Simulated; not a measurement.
# RhMn3NSe, PBE: a self-consistent calculation at fixed positions

Program: an electronic-structure code (development build), plane waves with its own PAW datasets. The cell is a crystal's, with a point defect. It was generated, and needn't be a real material.

## Input

Lengths are in Å, energies in eV and positions fractional. Keys for the starting density, mixing and convergence are left out.

```yaml
crystal:
  lattice:
    - [4.403866, -0.0813, -0.191277]
    - [-0.0813, 4.641219, 0.029121]
    - [-0.191277, 0.029121, 4.485567]
  atoms:
    - { symbol: Rh, position: [0.005509, 0.995541, 0.073258] }
    - { symbol: Mn, position: [0.000822, 0.525277, 0.519194] }
    - { symbol: Mn, position: [0.523516, 0.033842, 0.515677] }
    - { symbol: Mn, position: [0.484201, 0.530587, 0.014311] }
    - { symbol: "N", position: [0.489854, 0.511643, 0.484381] }
    - { symbol: Se, position: [0.971093, 0.951263, 0.533247] }
kpoints:
  mp_grid: { grid: [4, 4, 4], shift: [0.0, 0.0, 0.5] }
magnetization:
  spin_polarized: false
scf:
  occupations: { method: fermi_dirac }
  lower_state_search: "off"
hamiltonian:
  pseudopotentials: { kind: paw }
  xc: pbe
basis:
  ecutwfc: 420
```

## Result

- Free energy: -23944.9833 eV per cell, -3990.8305 eV per atom (its zero depends on the PAW datasets)
- Energy extrapolated to zero smearing: -23944.7274 eV per cell
- Valence electrons: 83
- k-points at the start of the run: 32
- Spin: not polarised

Electrons near each atom are the smooth valence density's integral over a sphere (radii in Å: Rh 1.40, Mn 1.40, N 1.02, Se 1.40). The spheres may overlap, only waves up to 11 Å⁻¹ are summed, and the values aren't ionic charges.

| Atom | Electrons |
|---|---|
| Rh 1 | 16.44 |
| Mn 2 | 14.86 |
| Mn 3 | 14.80 |
| Mn 4 | 14.00 |
| N 5 | 4.63 |
| Se 6 | 16.65 |

Long-wave Fourier components of the smooth valence density, as its integral over the cell times exp(-iG·r), in electrons:

| h k l | d, Å | Re | Im |
|---|---|---|---|
| 0 1 0 | 4.639 | 9.83 | 6.49 |
| 0 0 1 | 4.473 | -17.1 | -2.20 |
| 1 0 0 | 4.390 | 10.1 | 2.19 |
| 1 0 -1 | 3.276 | -7.21 | -3.61 |
| 1 -1 0 | 3.246 | 14.8 | -0.93 |
| 0 1 1 | 3.237 | -7.76 | -2.52 |
| 0 1 -1 | 3.203 | -7.05 | 1.03 |
| 1 1 0 | 3.134 | 14.3 | 9.82 |
| 1 0 1 | 3.007 | -8.75 | -5.66 |
| 1 -1 -1 | 2.720 | 23.8 | 10.7 |
| 1 1 -1 | 2.634 | 26.2 | -4.88 |
| 1 -1 1 | 2.543 | 23.5 | -0.26 |
| 1 1 1 | 2.504 | 22.0 | -15.4 |
| 0 2 0 | 2.319 | 42.0 | -4.30 |

This state isn't known to be the ground state.
